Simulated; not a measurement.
# La2Mg4, PBEsol: a self-consistent calculation at fixed positions

Program: an electronic-structure code (development build), plane waves with its own PAW datasets. The cell is strained, with displaced atoms. It was generated, and needn't be a real material.

## Input

Lengths are in Å, energies in eV and positions fractional. Keys for the starting density, mixing and convergence are left out.

```yaml
crystal:
  lattice:
    - [0.044951, 4.449745, 4.460186]
    - [4.574141, 0.049314, 4.455823]
    - [4.509252, 4.380492, 0.114203]
  atoms:
    - { symbol: La, position: [0.998724, 0.021599, 0.010883] }
    - { symbol: La, position: [0.248361, 0.227937, 0.253006] }
    - { symbol: Mg, position: [0.620248, 0.639258, 0.612319] }
    - { symbol: Mg, position: [0.117773, 0.619559, 0.599008] }
    - { symbol: Mg, position: [0.623951, 0.605133, 0.131585] }
    - { symbol: Mg, position: [0.600798, 0.134777, 0.647078] }
kpoints:
  mp_grid: { grid: [4, 4, 4], shift: [0.0, 0.0, 0.5] }
magnetization:
  spin_polarized: false
scf:
  occupations: { method: fermi_dirac, width: 0.0191 }
  lower_state_search: "off"
hamiltonian:
  pseudopotentials: { kind: paw }
  xc: pbesol
basis:
  ecutwfc: 420
```

## Result

- Free energy: -19971.1449 eV per cell, -3328.5242 eV per atom (its zero depends on the PAW datasets)
- Energy extrapolated to zero smearing: -19971.1405 eV per cell
- Valence electrons: 62
- k-points at the start of the run: 32
- Spin: not polarised

Electrons near each atom are the smooth valence density's integral over a sphere (radii in Å: La 1.40, Mg 1.40). The spheres may overlap, only waves up to 11 Å⁻¹ are summed, and the values aren't ionic charges.

| Atom | Electrons |
|---|---|
| La 1 | 8.18 |
| La 2 | 8.17 |
| Mg 3 | 8.89 |
| Mg 4 | 8.90 |
| Mg 5 | 8.90 |
| Mg 6 | 8.90 |

Long-wave Fourier components of the smooth valence density, as its integral over the cell times exp(-iG·r), in electrons:

| h k l | d, Å | Re | Im |
|---|---|---|---|
| 1 1 1 | 5.202 | -4.05 | -7.71 |
| 1 0 0 | 5.134 | -5.49 | 3.88 |
| 0 1 0 | 5.123 | -4.53 | 2.95 |
| 0 0 1 | 5.026 | -5.70 | 3.26 |
| 0 1 1 | 4.518 | 2.45 | -2.22 |
| 1 1 0 | 4.399 | -0.81 | -1.82 |
| 1 0 1 | 4.389 | -0.43 | -0.47 |
| 1 2 1 | 3.191 | 7.84 | 4.59 |
| 1 -1 0 | 3.156 | 8.44 | -1.54 |
| 2 1 1 | 3.150 | 8.56 | -1.17 |
| 1 1 2 | 3.140 | 7.58 | -0.19 |
| 1 0 -1 | 3.114 | 8.05 | 2.65 |
| 0 1 -1 | 3.066 | 7.99 | -3.50 |
| 1 2 2 | 2.732 | 11.4 | -16.7 |

This state isn't known to be the ground state.
